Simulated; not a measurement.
# Cs2FeC2, PBE with spin-orbit coupling: a self-consistent calculation at fixed positions

Program: an electronic-structure code (development build), plane waves with its own PAW datasets. The cell is a known structure type with other elements put in, at an estimated volume. It was generated, and needn't be a real material.

## Input

Lengths are in Å, energies in eV and positions fractional. Keys for the starting density, mixing and convergence are left out.

```yaml
crystal:
  lattice:
    - [2.810372, 4.867706, 0.0]
    - [-2.810372, 4.867706, 0.0]
    - [0.0, 0.0, 5.294909]
  atoms:
    - { symbol: Cs, position: [0.3333, 0.3334, 0.2736] }
    - { symbol: Cs, position: [0.6667, 0.6666, 0.7264] }
    - { symbol: Fe, position: [0.0, 0.0, 0.0], spin: 4, spin_axis: [0.0, 0.0, 1.0] }
    - { symbol: C, position: [0.0, 0.0, 0.3811] }
    - { symbol: C, position: [0.0, 0.0, 0.6189] }
kpoints:
  mp_grid: { grid: [4, 4, 4], shift: [0.0, 0.0, 0.0] }
magnetization:
  noncollinear: true
  spin_orbit: true
scf:
  occupations: { method: fermi_dirac }
hamiltonian:
  pseudopotentials: { kind: paw_fr }
  xc: pbe
basis:
  ecutwfc: 420
```

## Result

- Free energy: -16330.1841 eV per cell, -3266.0368 eV per atom (its zero depends on the PAW datasets)
- Energy extrapolated to zero smearing: -16330.1368 eV per cell
- Valence electrons: 42
- k-points at the start of the run: 24
- Spin: spinor wavefunctions
- Total spin moment of the cell: about (1.5, -0.8, 1.1) μB

Electrons near each atom are the smooth valence density's integral over a sphere (radii in Å: Cs 1.40, Fe 1.40, C 1.06). The spheres may overlap, only waves up to 11 Å⁻¹ are summed, and the values aren't ionic charges. The spin moments are the program's own, under a smooth weight round each atom that overlaps its neighbours', so an atom can show some of a neighbour's spin and they needn't add up to the total.

| Atom | Electrons | Spin moment (x, y, z), μB |
|---|---|---|
| Cs 1 | 6.70 | -0.01, 0.01, -0.01 |
| Cs 2 | 6.70 | -0.01, 0.01, -0.01 |
| Fe 3 | 15.56 | 1.57, -0.91, 1.14 |
| C 4 | 4.23 | 0.03, -0.02, 0.02 |
| C 5 | 4.23 | 0.03, -0.02, 0.02 |

Long-wave Fourier components of the smooth valence density, as its integral over the cell times exp(-iG·r), in electrons:

| h k l | d, Å | Re | Im |
|---|---|---|---|
| 0 0 1 | 5.295 | 7.38 | 0.00 |
| 0 1 0 | 4.868 | 15.0 | 0.00 |
| 1 1 0 | 4.868 | 15.1 | 0.00 |
| 1 0 0 | 4.868 | 15.1 | 0.00 |
| 0 1 1 | 3.583 | 2.03 | 0.00 |
| 0 1 -1 | 3.583 | 16.0 | 0.00 |
| 1 0 1 | 3.583 | 2.04 | 0.00 |
| 1 0 -1 | 3.583 | 16.0 | 0.00 |
| 1 1 1 | 3.583 | 16.0 | 0.00 |
| 1 1 -1 | 3.583 | 2.04 | 0.00 |
| 1 2 0 | 2.810 | 20.5 | 0.00 |
| 1 -1 0 | 2.810 | 20.5 | 0.00 |
| 2 1 0 | 2.810 | 20.4 | 0.00 |
| 0 0 2 | 2.647 | 6.55 | 0.00 |

This state isn't known to be the ground state.
